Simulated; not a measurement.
# Pb2Br2F2, BLYP: a self-consistent calculation at fixed positions

Program: an electronic-structure code (development build), plane waves with its own PAW datasets. The cell is strained, with displaced atoms. It was generated, and needn't be a real material.

## Input

Lengths are in Å, energies in eV and positions fractional. Keys for the starting density, mixing and convergence are left out.

```yaml
crystal:
  lattice:
    - [4.197628, -0.00344, 0.009079]
    - [-0.00344, 4.177791, 0.033597]
    - [0.016486, 0.061005, 7.695792]
  atoms:
    - { symbol: Pb, position: [0.973271, 0.540006, 0.185925] }
    - { symbol: Pb, position: [0.472302, 0.076674, 0.856301] }
    - { symbol: Br, position: [0.067636, 0.516644, 0.642575] }
    - { symbol: Br, position: [0.469991, 0.039261, 0.380166] }
    - { symbol: F, position: [0.484982, 0.522764, 0.997434] }
    - { symbol: F, position: [0.024543, 0.956853, 0.972632] }
kpoints:
  mp_grid: { grid: [4, 4, 3], shift: [0.0, 0.5, 0.5] }
magnetization:
  spin_polarized: false
scf:
  occupations: { method: methfessel_paxton, width: 0.0987 }
  lower_state_search: "off"
hamiltonian:
  pseudopotentials: { kind: paw }
  xc: blyp
basis:
  ecutwfc: 420
```

## Result

- Free energy: -31083.7463 eV per cell, -5180.6244 eV per atom (its zero depends on the PAW datasets)
- Energy extrapolated to zero smearing: -31083.7463 eV per cell
- Valence electrons: 56
- k-points at the start of the run: 24
- Spin: not polarised

Electrons near each atom are the smooth valence density's integral over a sphere (radii in Å: Pb 1.40, Br 1.40, F 0.96). The spheres may overlap, only waves up to 11 Å⁻¹ are summed, and the values aren't ionic charges.

| Atom | Electrons |
|---|---|
| Pb 1 | 11.75 |
| Pb 2 | 11.96 |
| Br 3 | 6.09 |
| Br 4 | 6.03 |
| F 5 | 6.73 |
| F 6 | 6.74 |

Long-wave Fourier components of the smooth valence density, as its integral over the cell times exp(-iG·r), in electrons:

| h k l | d, Å | Re | Im |
|---|---|---|---|
| 0 0 1 | 7.695 | 17.5 | 0.30 |
| 1 0 0 | 4.198 | -0.38 | -4.27 |
| 0 1 0 | 4.177 | -1.06 | -0.15 |
| 0 0 2 | 3.848 | 2.51 | 4.64 |
| 0 1 1 | 3.696 | 4.94 | 10.5 |
| 1 0 1 | 3.692 | 1.89 | -8.77 |
| 1 0 -1 | 3.678 | -5.04 | 8.21 |
| 0 1 -1 | 3.647 | -2.95 | -8.01 |
| 1 -1 0 | 2.963 | -7.52 | -8.66 |
| 1 1 0 | 2.958 | -8.63 | 4.80 |
| 0 1 2 | 2.853 | 8.35 | 19.3 |
| 1 0 2 | 2.842 | -2.46 | -16.6 |
| 1 0 -2 | 2.830 | -5.85 | 13.3 |
| 0 1 -2 | 2.808 | -1.25 | -15.7 |

This state isn't known to be the ground state.
